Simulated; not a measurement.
# SrMoP2O8N, r2SCAN: a self-consistent calculation at fixed positions

Program: an electronic-structure code (development build), plane waves with its own PAW datasets. The cell is a crystal's, with a point defect. It was generated, and needn't be a real material.

## Input

Lengths are in Å, energies in eV and positions fractional. Keys for the starting density, mixing and convergence are left out.

```yaml
crystal:
  lattice:
    - [4.162222, 2.692942, 0.098514]
    - [4.210063, -2.767402, 0.010773]
    - [0.56016, -0.135442, -8.139904]
  atoms:
    - { symbol: Sr, position: [0.99856, 9.0e-06, 0.999928] }
    - { symbol: Mo, position: [0.999705, 0.997557, 0.503971] }
    - { symbol: P, position: [0.641221, 0.629971, 0.704382] }
    - { symbol: P, position: [0.360579, 0.381026, 0.291364] }
    - { symbol: O, position: [0.290945, 0.752024, 0.683233] }
    - { symbol: O, position: [0.236327, 0.709459, 0.31326] }
    - { symbol: O, position: [0.705068, 0.227013, 0.313082] }
    - { symbol: O, position: [0.759496, 0.301521, 0.692634] }
    - { symbol: O, position: [0.764174, 0.761034, 0.564017] }
    - { symbol: O, position: [0.222056, 0.240679, 0.447368] }
    - { symbol: O, position: [0.680916, 0.696322, 0.895354] }
    - { symbol: O, position: [0.326957, 0.308533, 0.108786] }
    - { symbol: "N", position: [0.618107, 0.743986, 0.31525] }
kpoints:
  mp_grid: { grid: [4, 4, 3], shift: [0.5, 0.0, 0.0] }
magnetization:
  spin_polarized: false
scf:
  occupations: { method: fermi_dirac }
  lower_state_search: "off"
hamiltonian:
  pseudopotentials: { kind: paw }
  xc: r2scan
total_charge: -1
basis:
  ecutwfc: 500
```

## Result

- Free energy: -14967.2769 eV per cell, -1151.3290 eV per atom (its zero depends on the PAW datasets)
- Energy extrapolated to zero smearing: -14967.1333 eV per cell
- Valence electrons: 88
- k-points at the start of the run: 24
- Spin: not polarised

Electrons near each atom are the smooth valence density's integral over a sphere (radii in Å: Sr 1.40, Mo 1.40, P 1.39, O 0.95, N 1.02). The spheres may overlap, only waves up to 11 Å⁻¹ are summed, and the values aren't ionic charges.

| Atom | Electrons |
|---|---|
| Sr 1 | 7.86 |
| Mo 2 | 12.80 |
| P 3 | 9.14 |
| P 4 | 8.71 |
| O 5 | 5.90 |
| O 6 | 5.90 |
| O 7 | 5.89 |
| O 8 | 5.95 |
| O 9 | 5.97 |
| O 10 | 5.83 |
| O 11 | 5.76 |
| O 12 | 5.82 |
| N 13 | 4.32 |

Long-wave Fourier components of the smooth valence density, as its integral over the cell times exp(-iG·r), in electrons:

| h k l | d, Å | Re | Im |
|---|---|---|---|
| 0 0 1 | 8.143 | -18.8 | -3.83 |
| 0 1 0 | 4.603 | 7.48 | 4.75 |
| 1 0 0 | 4.537 | 4.65 | 3.29 |
| 1 1 0 | 4.180 | 14.8 | -2.49 |
| 0 1 1 | 4.110 | -15.1 | -2.15 |
| 0 0 2 | 4.072 | 4.11 | 1.71 |
| 1 0 1 | 3.969 | -16.5 | 2.53 |
| 1 0 -1 | 3.958 | 5.21 | -3.57 |
| 0 1 -1 | 3.912 | 4.32 | -1.45 |
| 1 1 1 | 3.805 | 6.04 | 3.78 |
| 1 1 -1 | 3.638 | -17.4 | -0.84 |
| 0 1 2 | 3.141 | 12.8 | -1.93 |
| 1 0 2 | 3.035 | 14.1 | -3.76 |
| 1 0 -2 | 3.026 | 19.4 | -0.49 |

This state isn't known to be the ground state.
